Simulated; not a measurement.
# N8Si6, r2SCAN: a self-consistent calculation at fixed positions

Program: an electronic-structure code (development build), plane waves with its own PAW datasets. The cell matches entry 1534043 of the Crystallography Open Database, at 1.044 times its volume per atom.

## Input

Lengths are in Å, energies in eV and positions fractional. Keys for the starting density, mixing and convergence are left out.

```yaml
crystal:
  lattice:
    - [-3.28458855, 3.28458855, 3.28458855]
    - [3.28458855, -3.28458855, 3.28458855]
    - [3.28458855, 3.28458855, -3.28458855]
  atoms:
    - { symbol: "N", position: [0.5628, 0.5628, 0.5628] }
    - { symbol: "N", position: [0.4372, 0.5, 0.0] }
    - { symbol: "N", position: [0.5, 0.0, 0.9372] }
    - { symbol: "N", position: [0.0, 0.4372, 0.5] }
    - { symbol: "N", position: [0.9372, 0.5, 0.0] }
    - { symbol: "N", position: [0.0628, 0.0628, 0.0628] }
    - { symbol: "N", position: [0.0, 0.9372, 0.5] }
    - { symbol: "N", position: [0.5, 0.0, 0.4372] }
    - { symbol: Si, position: [0.25, 0.125, 0.875] }
    - { symbol: Si, position: [0.875, 0.25, 0.125] }
    - { symbol: Si, position: [0.75, 0.375, 0.625] }
    - { symbol: Si, position: [0.625, 0.75, 0.375] }
    - { symbol: Si, position: [0.125, 0.875, 0.25] }
    - { symbol: Si, position: [0.375, 0.625, 0.75] }
kpoints:
  mp_grid: { grid: [4, 4, 4], shift: [0.5, 0.5, 0.5] }
magnetization:
  spin_polarized: false
scf:
  occupations: { method: fermi_dirac }
  lower_state_search: "off"
hamiltonian:
  pseudopotentials: { kind: paw }
  xc: r2scan
basis:
  ecutwfc: 500
```

## Result

- Free energy: -6929.0736 eV per cell, -494.9338 eV per atom (its zero depends on the PAW datasets)
- Energy extrapolated to zero smearing: -6929.0736 eV per cell
- Valence electrons: 64
- k-points at the start of the run: 6
- Spin: not polarised

Electrons near each atom are the smooth valence density's integral over a sphere (radii in Å: N 1.02, Si 1.40). The spheres may overlap, only waves up to 11 Å⁻¹ are summed, and the values aren't ionic charges.

| Atom | Electrons |
|---|---|
| N 1 | 5.29 |
| N 2 | 5.29 |
| N 3 | 5.29 |
| N 4 | 5.29 |
| N 5 | 5.29 |
| N 6 | 5.29 |
| N 7 | 5.29 |
| N 8 | 5.29 |
| Si 9 | 5.18 |
| Si 10 | 5.18 |
| Si 11 | 5.18 |
| Si 12 | 5.18 |
| Si 13 | 5.18 |
| Si 14 | 5.18 |

Long-wave Fourier components of the smooth valence density, as its integral over the cell times exp(-iG·r), in electrons:

| h k l | d, Å | Re | Im |
|---|---|---|---|
| 0 1 1 | 2.682 | -0.84 | -6.44 |
| 0 1 -2 | 2.682 | -0.84 | -6.44 |
| 0 2 -1 | 2.682 | 0.84 | -6.44 |
| 1 0 1 | 2.682 | -0.84 | -6.44 |
| 1 0 -2 | 2.682 | 0.84 | 6.44 |
| 1 1 0 | 2.682 | -0.84 | -6.44 |
| 1 1 -2 | 2.682 | 0.84 | 6.44 |
| 1 -2 0 | 2.682 | -0.84 | -6.44 |
| 1 -2 1 | 2.682 | 0.84 | 6.44 |
| 2 0 -1 | 2.682 | -0.84 | 6.44 |
| 2 -1 0 | 2.682 | 0.84 | -6.44 |
| 2 -1 -1 | 2.682 | 0.84 | -6.44 |
| 0 0 2 | 2.323 | 18.1 | 0.00 |
| 0 2 0 | 2.323 | 18.1 | 0.00 |

This state isn't known to be the ground state.
